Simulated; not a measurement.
# LuAs, r2SCAN with spin-orbit coupling: a self-consistent calculation at fixed positions

Program: an electronic-structure code (development build), plane waves with its own PAW datasets. The cell is a known structure type with other elements put in, then strained and with its atoms displaced. It was generated, and needn't be a real material.

## Input

Lengths are in Å, energies in eV and positions fractional. Keys for the starting density, mixing and convergence are left out.

```yaml
crystal:
  lattice:
    - [0.000398, 2.909028, 2.908426]
    - [2.905866, 0.001406, 2.907419]
    - [2.908106, 2.910261, -0.000835]
  atoms:
    - { symbol: Lu, position: [0.027518, 0.985394, 0.004295] }
    - { symbol: As, position: [0.460755, 0.49324, 0.522802] }
kpoints:
  mp_grid: { grid: [5, 5, 5], shift: [0.0, 0.0, 0.0] }
magnetization:
  noncollinear: true
  spin_orbit: true
scf:
  occupations: { method: gaussian, width: 0.04 }
hamiltonian:
  pseudopotentials: { kind: paw_fr }
  xc: r2scan
basis:
  ecutwfc: 500
```

## Result

- Free energy: -19583.6729 eV per cell, -9791.8364 eV per atom (its zero depends on the PAW datasets)
- Energy extrapolated to zero smearing: -19583.6728 eV per cell
- Valence electrons: 40
- k-points at the start of the run: 63
- Spin: spinor wavefunctions, with every site's spin moment under 0.01 μB

Electrons near each atom are the smooth valence density's integral over a sphere (radii in Å: Lu 1.40, As 1.40). The spheres may overlap, only waves up to 11 Å⁻¹ are summed, and the values aren't ionic charges.

| Atom | Electrons |
|---|---|
| Lu 1 | 22.75 |
| As 2 | 14.29 |

Long-wave Fourier components of the smooth valence density, as its integral over the cell times exp(-iG·r), in electrons:

| h k l | d, Å | Re | Im |
|---|---|---|---|
| 0 0 1 | 3.360 | 7.40 | 1.08 |
| 1 1 1 | 3.358 | 7.31 | -3.57 |
| 1 0 0 | 3.358 | 7.36 | -5.84 |
| 0 1 0 | 3.356 | 7.23 | 1.21 |
| 1 0 1 | 2.909 | 26.4 | -2.30 |
| 1 1 0 | 2.908 | 26.3 | 1.48 |
| 0 1 1 | 2.907 | 26.7 | 0.08 |
| 1 1 2 | 2.057 | 20.1 | -1.72 |
| 2 1 1 | 2.057 | 19.2 | -0.79 |
| 0 1 -1 | 2.057 | 20.0 | 2.88 |
| 1 0 -1 | 2.057 | 19.6 | 0.90 |
| 1 2 1 | 2.055 | 20.1 | 1.16 |
| 1 -1 0 | 2.055 | 19.6 | -1.90 |
| 1 0 2 | 1.754 | 4.48 | -2.17 |

This state isn't known to be the ground state.
